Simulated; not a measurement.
# F6AsKAg2Se2Sb4, r2SCAN: a self-consistent calculation at fixed positions

Program: an electronic-structure code (development build), plane waves with its own PAW datasets. The cell is a stack of two films. It was generated, and needn't be a real material.

## Input

Lengths are in Å, energies in eV and positions fractional. Keys for the starting density, mixing and convergence are left out.

```yaml
crystal:
  lattice:
    - [4.507392, 0.034728, 0.091285]
    - [-0.287557, 4.439961, 0.050138]
    - [0.296735, 0.185078, 15.030302]
  atoms:
    - { symbol: F, position: [0.920797, 0.779599, 0.345788] }
    - { symbol: F, position: [0.2402, 0.490731, 0.329478] }
    - { symbol: F, position: [0.30192, 0.845234, 0.197985] }
    - { symbol: F, position: [0.811559, 0.66108, 0.128829] }
    - { symbol: F, position: [0.18304, 0.341943, 0.130293] }
    - { symbol: F, position: [0.784615, 0.298273, 0.243894] }
    - { symbol: As, position: [0.054543, 0.57697, 0.216407] }
    - { symbol: K, position: [0.575316, 0.169282, 0.043937] }
    - { symbol: Ag, position: [0.805222, 0.952962, 0.461859] }
    - { symbol: Ag, position: [0.293836, 0.437937, 0.451909] }
    - { symbol: Se, position: [0.332968, 0.968961, 0.901639] }
    - { symbol: Se, position: [0.773586, 0.387282, 0.588605] }
    - { symbol: Sb, position: [0.328959, 0.918077, 0.633848] }
    - { symbol: Sb, position: [0.814588, 0.405152, 0.858956] }
    - { symbol: Sb, position: [0.80867, 0.958769, 0.75427] }
    - { symbol: Sb, position: [0.301546, 0.459312, 0.745939] }
kpoints:
  mp_grid: { grid: [4, 4, 2], shift: [0.5, 0.0, 0.5] }
magnetization:
  spin_polarized: false
scf:
  occupations: { method: fermi_dirac, width: 0.0102 }
  lower_state_search: "off"
hamiltonian:
  pseudopotentials: { kind: paw }
  xc: r2scan
basis:
  ecutwfc: 500
```

## Result

- Free energy: -63419.0795 eV per cell, -3963.6925 eV per atom (its zero depends on the PAW datasets)
- Energy extrapolated to zero smearing: -63419.0774 eV per cell
- Valence electrons: 196
- k-points at the start of the run: 16
- Spin: not polarised

Electrons near each atom are the smooth valence density's integral over a sphere (radii in Å: F 0.96, As 1.40, K 1.40, Ag 1.40, Se 1.40, Sb 1.40). The spheres may overlap, only waves up to 11 Å⁻¹ are summed, and the values aren't ionic charges.

| Atom | Electrons |
|---|---|
| F 1 | 6.73 |
| F 2 | 6.82 |
| F 3 | 6.89 |
| F 4 | 6.78 |
| F 5 | 6.80 |
| F 6 | 6.78 |
| As 7 | 16.61 |
| K 8 | 7.99 |
| Ag 9 | 18.04 |
| Ag 10 | 18.15 |
| Se 11 | 15.09 |
| Se 12 | 15.00 |
| Sb 13 | 13.17 |
| Sb 14 | 13.26 |
| Sb 15 | 13.30 |
| Sb 16 | 13.32 |

Long-wave Fourier components of the smooth valence density, as its integral over the cell times exp(-iG·r), in electrons:

| h k l | d, Å | Re | Im |
|---|---|---|---|
| 0 0 1 | 15.018 | -20.7 | 6.67 |
| 0 0 2 | 7.509 | -14.2 | 2.93 |
| 0 0 3 | 5.006 | -31.2 | -2.29 |
| 1 0 0 | 4.497 | 11.4 | -2.37 |
| 0 1 0 | 4.441 | -13.5 | -3.40 |
| 1 0 1 | 4.358 | -12.4 | -24.8 |
| 0 1 1 | 4.287 | 16.5 | 17.0 |
| 1 0 -1 | 4.260 | 1.72 | 15.0 |
| 0 1 -1 | 4.231 | -4.37 | -23.1 |
| 1 0 2 | 3.931 | -14.6 | 10.7 |
| 0 1 2 | 3.864 | 14.7 | -7.00 |
| 1 0 -2 | 3.790 | -19.6 | 6.33 |
| 0 1 -2 | 3.782 | 16.6 | -17.5 |
| 0 0 4 | 3.754 | -4.13 | 22.6 |

This state isn't known to be the ground state.
